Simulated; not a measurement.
# YSe, r2SCAN: a self-consistent calculation at fixed positions

Program: an electronic-structure code (development build), plane waves with its own PAW datasets. The cell is a known structure type with other elements put in, at an estimated volume, with no exact symmetry. It was generated, and needn't be a real material.

## Input

Lengths are in Å, energies in eV and positions fractional. Keys for the starting density, mixing and convergence are left out.

```yaml
crystal:
  lattice:
    - [0.01177586, 2.89066535, 2.8575738]
    - [2.89981442, -0.01059958, 2.87994924]
    - [2.88817015, 2.90139652, 0.00104469]
  atoms:
    - { symbol: "Y", position: [0.45096, 0.558297, 0.466872] }
    - { symbol: Se, position: [0.97663, 0.999743, 0.020885] }
kpoints:
  mp_grid: { grid: [5, 5, 5], shift: [0.5, 0.0, 0.5] }
magnetization:
  spin_polarized: false
scf:
  occupations: { method: fermi_dirac, width: 0.033 }
  lower_state_search: "off"
hamiltonian:
  pseudopotentials: { kind: paw }
  xc: r2scan
basis:
  ecutwfc: 500
```

## Result

- Free energy: -9341.6634 eV per cell, -4670.8317 eV per atom (its zero depends on the PAW datasets)
- Energy extrapolated to zero smearing: -9341.6603 eV per cell
- Valence electrons: 27
- k-points at the start of the run: 63
- Spin: not polarised

Electrons near each atom are the smooth valence density's integral over a sphere (radii in Å: Y 1.40, Se 1.40). The spheres may overlap, only waves up to 11 Å⁻¹ are summed, and the values aren't ionic charges.

| Atom | Electrons |
|---|---|
| Y 1 | 8.92 |
| Se 2 | 15.28 |

Long-wave Fourier components of the smooth valence density, as its integral over the cell times exp(-iG·r), in electrons:

| h k l | d, Å | Re | Im |
|---|---|---|---|
| 0 1 0 | 3.349 | 6.20 | 2.16 |
| 1 1 1 | 3.333 | 5.88 | -0.69 |
| 0 0 1 | 3.331 | 5.84 | -2.77 |
| 1 0 0 | 3.315 | 5.97 | -0.08 |
| 1 0 1 | 2.901 | 15.1 | 2.67 |
| 0 1 1 | 2.888 | 15.5 | -2.16 |
| 1 1 0 | 2.868 | 15.4 | 1.27 |
| 0 1 -1 | 2.047 | 10.4 | -0.54 |
| 1 1 2 | 2.047 | 10.7 | 0.12 |
| 1 -1 0 | 2.047 | 10.2 | 2.99 |
| 1 2 1 | 2.043 | 10.8 | -0.48 |
| 2 1 1 | 2.032 | 10.4 | 2.57 |
| 1 0 -1 | 2.027 | 10.5 | 2.46 |
| 1 -1 1 | 1.752 | 5.33 | -1.53 |

This state isn't known to be the ground state.
